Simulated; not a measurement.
# Cl4OsBr, r2SCAN: a self-consistent calculation at fixed positions

Program: an electronic-structure code (development build), plane waves with its own PAW datasets. The cell is a crystal's, with a point defect. It was generated, and needn't be a real material.

## Input

Lengths are in Å, energies in eV and positions fractional. Keys for the starting density, mixing and convergence are left out.

```yaml
crystal:
  lattice:
    - [4.342683, 4.583284, -0.022411]
    - [4.369045, -4.608388, -0.007742]
    - [0.013538, 0.006272, -3.895638]
  atoms:
    - { symbol: Cl, position: [0.182495, 0.819813, 0.497196] }
    - { symbol: Cl, position: [0.809549, 0.191576, 0.502263] }
    - { symbol: Os, position: [0.986076, 0.997185, 0.978267] }
    - { symbol: Cl, position: [0.271509, 0.2739, 0.997505] }
    - { symbol: Cl, position: [0.728179, 0.718078, 0.998061] }
    - { symbol: Br, position: [0.494419, 0.593483, 0.504037] }
kpoints:
  mp_grid: { grid: [3, 3, 5], shift: [0.5, 0.5, 0.0] }
magnetization:
  spin_polarized: false
scf:
  occupations: { method: fermi_dirac }
  lower_state_search: "off"
hamiltonian:
  pseudopotentials: { kind: paw }
  xc: r2scan
basis:
  ecutwfc: 500
```

## Result

- Free energy: -18523.7620 eV per cell, -3087.2937 eV per atom (its zero depends on the PAW datasets)
- Energy extrapolated to zero smearing: -18523.6735 eV per cell
- Valence electrons: 51
- k-points at the start of the run: 23
- Spin: not polarised

Electrons near each atom are the smooth valence density's integral over a sphere (radii in Å: Cl 1.28, Os 1.40, Br 1.40). The spheres may overlap, only waves up to 11 Å⁻¹ are summed, and the values aren't ionic charges.

| Atom | Electrons |
|---|---|
| Cl 1 | 6.17 |
| Cl 2 | 6.13 |
| Os 3 | 14.40 |
| Cl 4 | 6.13 |
| Cl 5 | 6.19 |
| Br 6 | 5.99 |

Long-wave Fourier components of the smooth valence density, as its integral over the cell times exp(-iG·r), in electrons:

| h k l | d, Å | Re | Im |
|---|---|---|---|
| 0 1 0 | 6.341 | 11.6 | 3.00 |
| 1 0 0 | 6.305 | 11.0 | 1.03 |
| 1 -1 0 | 4.596 | 19.1 | 2.89 |
| 1 1 0 | 4.356 | 15.9 | -1.38 |
| 0 0 1 | 3.896 | 6.85 | 1.75 |
| 1 0 1 | 3.325 | 8.72 | 2.07 |
| 0 1 1 | 3.323 | 8.12 | -0.33 |
| 0 1 -1 | 3.315 | 8.00 | -2.82 |
| 1 0 -1 | 3.303 | 9.10 | -0.41 |
| 0 2 0 | 3.171 | -1.37 | -2.40 |
| 2 0 0 | 3.152 | 0.22 | 1.60 |
| 1 -1 1 | 2.976 | 17.9 | 0.50 |
| 1 -1 -1 | 2.967 | 18.2 | -2.21 |
| 1 1 1 | 2.914 | -6.68 | 3.42 |

This state isn't known to be the ground state.
